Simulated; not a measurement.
# NZr2, PBE: a self-consistent calculation at fixed positions

Program: an electronic-structure code (development build), plane waves with its own PAW datasets. The cell is a crystal's, with a point defect. It was generated, and needn't be a real material.

## Input

Lengths are in Å, energies in eV and positions fractional. Keys for the starting density, mixing and convergence are left out.

```yaml
crystal:
  lattice:
    - [-2.218312, 4.582239, 2.276346]
    - [2.257448, 0.001633, 2.312216]
    - [2.268867, 2.321291, -0.009787]
  atoms:
    - { symbol: "N", position: [0.014531, 0.995032, 0.003444] }
    - { symbol: Zr, position: [0.244796, 0.768254, 0.52284] }
    - { symbol: Zr, position: [0.734491, 0.25025, 0.506695] }
kpoints:
  mp_grid: { grid: [4, 6, 7], shift: [0.5, 0.5, 0.0] }
magnetization:
  spin_polarized: false
scf:
  occupations: { method: fermi_dirac }
  lower_state_search: "off"
hamiltonian:
  pseudopotentials: { kind: paw }
  xc: pbe
basis:
  ecutwfc: 420
```

## Result

- Free energy: -8754.9066 eV per cell, -2918.3022 eV per atom (its zero depends on the PAW datasets)
- Energy extrapolated to zero smearing: -8754.8697 eV per cell
- Valence electrons: 29
- k-points at the start of the run: 84
- Spin: not polarised

Electrons near each atom are the smooth valence density's integral over a sphere (radii in Å: N 1.02, Zr 1.40). The spheres may overlap, only waves up to 11 Å⁻¹ are summed, and the values aren't ionic charges.

| Atom | Electrons |
|---|---|
| N 1 | 4.93 |
| Zr 2 | 10.29 |
| Zr 3 | 10.11 |

Long-wave Fourier components of the smooth valence density, as its integral over the cell times exp(-iG·r), in electrons:

| h k l | d, Å | Re | Im |
|---|---|---|---|
| 1 0 0 | 5.234 | 3.72 | -0.44 |
| 1 0 1 | 2.794 | 4.08 | -0.35 |
| 0 1 0 | 2.786 | 3.80 | 0.10 |
| 0 1 1 | 2.739 | 1.98 | 0.17 |
| 0 0 1 | 2.662 | -7.01 | 0.87 |
| 1 1 1 | 2.647 | -6.87 | 0.62 |
| 1 -1 0 | 2.644 | -6.94 | -1.62 |
| 2 0 0 | 2.617 | -6.78 | -1.86 |
| 1 1 0 | 2.308 | 10.8 | -0.10 |
| 2 0 1 | 2.305 | 10.7 | -0.24 |
| 1 -1 -1 | 2.253 | 10.1 | 1.40 |
| 2 1 1 | 2.108 | 3.28 | -0.41 |
| 1 0 -1 | 2.098 | 1.96 | -0.21 |
| 2 -1 0 | 2.084 | 2.07 | -0.51 |

This state isn't known to be the ground state.
